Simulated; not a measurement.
# Ba2Zn2F8, a composed functional: a self-consistent calculation at fixed positions

Program: an electronic-structure code (development build), plane waves with its own PAW datasets. The cell is strained, with displaced atoms. It was generated, and needn't be a real material.

## Input

Lengths are in Å, energies in eV and positions fractional. Keys for the starting density, mixing and convergence are left out.

```yaml
crystal:
  lattice:
    - [4.255851, -0.001282, -0.00297]
    - [2.130148, -7.358857, 0.005751]
    - [0.004137, 0.005815, -5.906422]
  atoms:
    - { symbol: Ba, position: [0.885113, 0.30215, 0.551679] }
    - { symbol: Ba, position: [0.153378, 0.717925, 0.032273] }
    - { symbol: Zn, position: [0.423424, 0.187179, 0.005559] }
    - { symbol: Zn, position: [0.60893, 0.814574, 0.496546] }
    - { symbol: F, position: [0.33551, 0.385372, 0.780051] }
    - { symbol: F, position: [0.706149, 0.606081, 0.300378] }
    - { symbol: F, position: [0.333952, 0.327467, 0.253448] }
    - { symbol: F, position: [0.669443, 0.673649, 0.758278] }
    - { symbol: F, position: [0.473003, 0.058999, 0.658138] }
    - { symbol: F, position: [0.540168, 0.925103, 0.175196] }
    - { symbol: F, position: [0.91669, 0.148385, 0.989103] }
    - { symbol: F, position: [0.069804, 0.844219, 0.479686] }
kpoints:
  mp_grid: { grid: [5, 3, 3], shift: [0.0, 0.0, 0.0] }
magnetization:
  spin_polarized: false
scf:
  occupations: { method: fermi_dirac, width: 0.108 }
  lower_state_search: "off"
hamiltonian:
  pseudopotentials: { kind: paw }
  xc: { exchange: { slater: 0.26, b88: 0.74 }, correlation: pbe }
basis:
  ecutwfc: 420
```

## Result

- Free energy: -24848.8737 eV per cell, -2070.7395 eV per atom (its zero depends on the PAW datasets)
- Energy extrapolated to zero smearing: -24848.8737 eV per cell
- Valence electrons: 100
- k-points at the start of the run: 23
- Spin: not polarised

Electrons near each atom are the smooth valence density's integral over a sphere (radii in Å: Ba 1.40, Zn 1.40, F 0.96). The spheres may overlap, only waves up to 11 Å⁻¹ are summed, and the values aren't ionic charges.

| Atom | Electrons |
|---|---|
| Ba 1 | 7.34 |
| Ba 2 | 7.31 |
| Zn 3 | 11.74 |
| Zn 4 | 11.86 |
| F 5 | 6.72 |
| F 6 | 6.72 |
| F 7 | 6.74 |
| F 8 | 6.73 |
| F 9 | 6.69 |
| F 10 | 6.70 |
| F 11 | 6.68 |
| F 12 | 6.69 |

Long-wave Fourier components of the smooth valence density, as its integral over the cell times exp(-iG·r), in electrons:

| h k l | d, Å | Re | Im |
|---|---|---|---|
| 0 1 0 | 7.358 | 7.91 | 0.78 |
| 0 0 1 | 5.906 | -1.04 | -0.31 |
| 0 1 -1 | 4.611 | -4.34 | -15.9 |
| 0 1 1 | 4.602 | 5.75 | -17.4 |
| 1 1 0 | 4.089 | -21.4 | 1.70 |
| 1 0 0 | 4.088 | -21.0 | 2.47 |
| 0 2 0 | 3.679 | -21.6 | 1.95 |
| 1 0 1 | 3.364 | -1.25 | -11.9 |
| 1 1 1 | 3.363 | 3.09 | 13.5 |
| 1 1 -1 | 3.361 | 4.23 | 10.9 |
| 1 0 -1 | 3.358 | -1.54 | -10.9 |
| 1 2 0 | 3.216 | 9.28 | 0.12 |
| 1 -1 0 | 3.214 | 10.0 | -0.72 |
| 0 2 -1 | 3.126 | -7.15 | -20.0 |

This state isn't known to be the ground state.
